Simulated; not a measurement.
# Y2N2, r2SCAN: a self-consistent calculation at fixed positions

Program: an electronic-structure code (development build), plane waves with its own PAW datasets. The cell is strained, with displaced atoms. It was generated, and needn't be a real material.

## Input

Lengths are in Å, energies in eV and positions fractional. Keys for the starting density, mixing and convergence are left out.

```yaml
crystal:
  lattice:
    - [-2.441822, 4.871321, 2.41996]
    - [2.438157, -0.002516, 2.421327]
    - [2.434889, 2.431818, 0.000752]
  atoms:
    - { symbol: "Y", position: [0.967976, 0.02206, 0.050535] }
    - { symbol: "Y", position: [0.50181, 0.55234, 0.950149] }
    - { symbol: "N", position: [0.254989, 0.802147, 0.438191] }
    - { symbol: "N", position: [0.756296, 0.271914, 0.49144] }
kpoints:
  mp_grid: { grid: [3, 6, 6], shift: [0.0, 0.5, 0.0] }
magnetization:
  spin_polarized: false
scf:
  occupations: { method: fermi_dirac }
  lower_state_search: "off"
hamiltonian:
  pseudopotentials: { kind: paw }
  xc: r2scan
basis:
  ecutwfc: 500
```

## Result

- Free energy: -8496.4561 eV per cell, -2124.1140 eV per atom (its zero depends on the PAW datasets)
- Energy extrapolated to zero smearing: -8496.4560 eV per cell
- Valence electrons: 32
- k-points at the start of the run: 54
- Spin: not polarised

Electrons near each atom are the smooth valence density's integral over a sphere (radii in Å: Y 1.40, N 1.02). The spheres may overlap, only waves up to 11 Å⁻¹ are summed, and the values aren't ionic charges.

| Atom | Electrons |
|---|---|
| Y 1 | 9.14 |
| Y 2 | 9.06 |
| N 3 | 4.84 |
| N 4 | 4.99 |

Long-wave Fourier components of the smooth valence density, as its integral over the cell times exp(-iG·r), in electrons:

| h k l | d, Å | Re | Im |
|---|---|---|---|
| 1 0 0 | 5.617 | -0.13 | 1.75 |
| 0 1 1 | 2.936 | -0.01 | -2.17 |
| 1 0 1 | 2.933 | -0.98 | -2.39 |
| 0 1 0 | 2.924 | 0.89 | 0.76 |
| 1 -1 0 | 2.809 | 2.72 | 1.86 |
| 2 0 0 | 2.808 | 2.70 | 2.30 |
| 1 1 1 | 2.805 | 2.95 | -1.05 |
| 0 0 1 | 2.804 | 2.85 | -1.48 |
| 1 -1 -1 | 2.437 | 13.0 | 2.30 |
| 2 0 1 | 2.434 | 13.5 | 2.33 |
| 1 1 0 | 2.421 | 13.3 | -2.61 |
| 2 -1 0 | 2.237 | -0.85 | 0.63 |
| 1 0 -1 | 2.228 | 0.51 | 2.63 |
| 2 1 1 | 2.228 | -0.40 | -0.06 |

This state isn't known to be the ground state.
